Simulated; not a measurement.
# Pd3Tl2Y3, a composed functional: a self-consistent calculation at fixed positions

Program: an electronic-structure code (development build), plane waves with its own PAW datasets. The cell is a crystal's, with a point defect. It was generated, and needn't be a real material.

## Input

Lengths are in Å, energies in eV and positions fractional. Keys for the starting density, mixing and convergence are left out.

```yaml
crystal:
  lattice:
    - [3.944785, 6.949063, 0.030671]
    - [-3.959969, 6.957829, -0.074773]
    - [0.051048, -0.012327, 3.866066]
  atoms:
    - { symbol: Pd, position: [0.999683, 0.014526, 0.464017] }
    - { symbol: Tl, position: [0.739187, 0.990191, 0.994624] }
    - { symbol: Tl, position: [0.990835, 0.253015, 0.990669] }
    - { symbol: Pd, position: [0.338926, 0.305366, 0.933889] }
    - { symbol: Pd, position: [0.694798, 0.655313, 0.990026] }
    - { symbol: "Y", position: [0.578665, 0.391873, 0.545822] }
    - { symbol: "Y", position: [0.402561, 0.019301, 0.483299] }
    - { symbol: "Y", position: [0.012824, 0.592687, 0.489585] }
kpoints:
  mp_grid: { grid: [3, 3, 5], shift: [0.5, 0.0, 0.0] }
magnetization:
  spin_polarized: false
scf:
  occupations: { method: gaussian, width: 0.0218 }
  lower_state_search: "off"
hamiltonian:
  pseudopotentials: { kind: paw }
  xc:
    exchange: { pbe: { weight: 1.0, kappa: 0.66, mu: 0.1314 } }
    correlation: pbesol
basis:
  ecutwfc: 420
```

## Result

- Free energy: -54751.0166 eV per cell, -6843.8771 eV per atom (its zero depends on the PAW datasets)
- Energy extrapolated to zero smearing: -54751.0160 eV per cell
- Valence electrons: 113
- k-points at the start of the run: 23
- Spin: not polarised

Electrons near each atom are the smooth valence density's integral over a sphere (radii in Å: Pd 1.40, Tl 1.40, Y 1.40). The spheres may overlap, only waves up to 11 Å⁻¹ are summed, and the values aren't ionic charges.

| Atom | Electrons |
|---|---|
| Pd 1 | 17.22 |
| Tl 2 | 11.41 |
| Tl 3 | 11.42 |
| Pd 4 | 17.35 |
| Pd 5 | 17.20 |
| Y 6 | 8.74 |
| Y 7 | 8.82 |
| Y 8 | 8.73 |

Long-wave Fourier components of the smooth valence density, as its integral over the cell times exp(-iG·r), in electrons:

| h k l | d, Å | Re | Im |
|---|---|---|---|
| 1 1 0 | 6.953 | -10.8 | 1.12 |
| 0 1 0 | 6.877 | 6.98 | -15.9 |
| 1 0 0 | 6.865 | 6.26 | 11.9 |
| 1 2 0 | 4.002 | 21.9 | -4.17 |
| 2 1 0 | 3.995 | 25.0 | -1.55 |
| 1 -1 0 | 3.951 | 31.8 | -1.47 |
| 0 0 1 | 3.865 | 10.8 | 4.95 |
| 2 2 0 | 3.477 | 0.52 | -3.88 |
| 0 2 0 | 3.438 | 7.26 | -5.86 |
| 2 0 0 | 3.432 | 8.45 | 2.94 |
| 0 1 -1 | 3.408 | -18.0 | 1.02 |
| 1 0 1 | 3.397 | -9.59 | 4.59 |
| 1 1 -1 | 3.387 | -19.5 | 2.07 |
| 1 1 1 | 3.369 | -27.1 | -5.95 |

This state isn't known to be the ground state.
